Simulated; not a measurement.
# Cu4Si2Zr3, a composed functional +U: a self-consistent calculation at fixed positions

Program: an electronic-structure code (development build), plane waves with its own PAW datasets. The cell matches entry 1539121 of the Crystallography Open Database, at 0.984 times its volume per atom.

## Input

Lengths are in Å, energies in eV and positions fractional. Keys for the starting density, mixing and convergence are left out.

```yaml
crystal:
  lattice:
    - [3.168365, 5.487766, 0.0]
    - [-3.168365, 5.487766, 0.0]
    - [0.0, 0.0, 3.957971]
  atoms:
    - { symbol: Cu, position: [0.0, 0.0, 0.5] }
    - { symbol: Cu, position: [0.249, 0.751, 0.0] }
    - { symbol: Cu, position: [0.751, 0.0, 0.0] }
    - { symbol: Cu, position: [0.0, 0.249, 0.0] }
    - { symbol: Si, position: [0.3333, 0.3334, 0.0] }
    - { symbol: Si, position: [0.6667, 0.6666, 0.0] }
    - { symbol: Zr, position: [0.58, 0.42, 0.5] }
    - { symbol: Zr, position: [0.42, 0.0, 0.5] }
    - { symbol: Zr, position: [0.0, 0.58, 0.5] }
kpoints:
  mp_grid: { grid: [4, 4, 5], shift: [0.0, 0.0, 0.5] }
magnetization:
  spin_polarized: false
scf:
  occupations: { method: fermi_dirac }
  lower_state_search: "off"
hamiltonian:
  pseudopotentials: { kind: paw }
  xc: { exchange: { b88: 0.16, pbe: 0.84 }, correlation: pbe }
  hubbard:
    projectors: all-electron-ortho-atomic
    sites: [{ species: Zr, l: d, u_eff: 1.8 }]
basis:
  ecutwfc: 420
```

## Result

- Free energy: -40336.0304 eV per cell, -4481.7812 eV per atom (its zero depends on the PAW datasets)
- Energy extrapolated to zero smearing: -40335.9716 eV per cell
- Valence electrons: 120
- k-points at the start of the run: 21
- Spin: not polarised

Electrons near each atom are the smooth valence density's integral over a sphere (radii in Å: Cu 1.40, Si 1.40, Zr 1.40). The spheres may overlap, only waves up to 11 Å⁻¹ are summed, and the values aren't ionic charges.

| Atom | Electrons |
|---|---|
| Cu 1 | 18.86 |
| Cu 2 | 18.81 |
| Cu 3 | 18.81 |
| Cu 4 | 18.81 |
| Si 5 | 3.77 |
| Si 6 | 3.77 |
| Zr 7 | 10.09 |
| Zr 8 | 10.09 |
| Zr 9 | 10.09 |

Eigenvalues of the Hubbard occupation matrices (for one spin):

- Zr 7 4d: 0.31 0.32 0.32 0.34 0.35
- Zr 8 4d: 0.31 0.32 0.32 0.34 0.35
- Zr 9 4d: 0.31 0.32 0.32 0.34 0.35

Long-wave Fourier components of the smooth valence density, as its integral over the cell times exp(-iG·r), in electrons:

| h k l | d, Å | Re | Im |
|---|---|---|---|
| 0 1 0 | 5.488 | 25.1 | 0.00 |
| 1 0 0 | 5.488 | 25.1 | 0.00 |
| 1 1 0 | 5.488 | 25.1 | 0.00 |
| 0 0 1 | 3.958 | 13.0 | 0.00 |
| 0 1 1 | 3.210 | 3.64 | 0.00 |
| 0 1 -1 | 3.210 | 3.64 | 0.00 |
| 1 0 1 | 3.210 | 3.64 | 0.00 |
| 1 0 -1 | 3.210 | 3.64 | 0.00 |
| 1 1 1 | 3.210 | 3.64 | 0.00 |
| 1 1 -1 | 3.210 | 3.64 | 0.00 |
| 1 2 0 | 3.168 | -4.79 | 18.4 |
| 1 -1 0 | 3.168 | -4.79 | 18.4 |
| 2 1 0 | 3.168 | -4.79 | -18.4 |
| 0 2 0 | 2.744 | 9.98 | 0.00 |

This state isn't known to be the ground state.
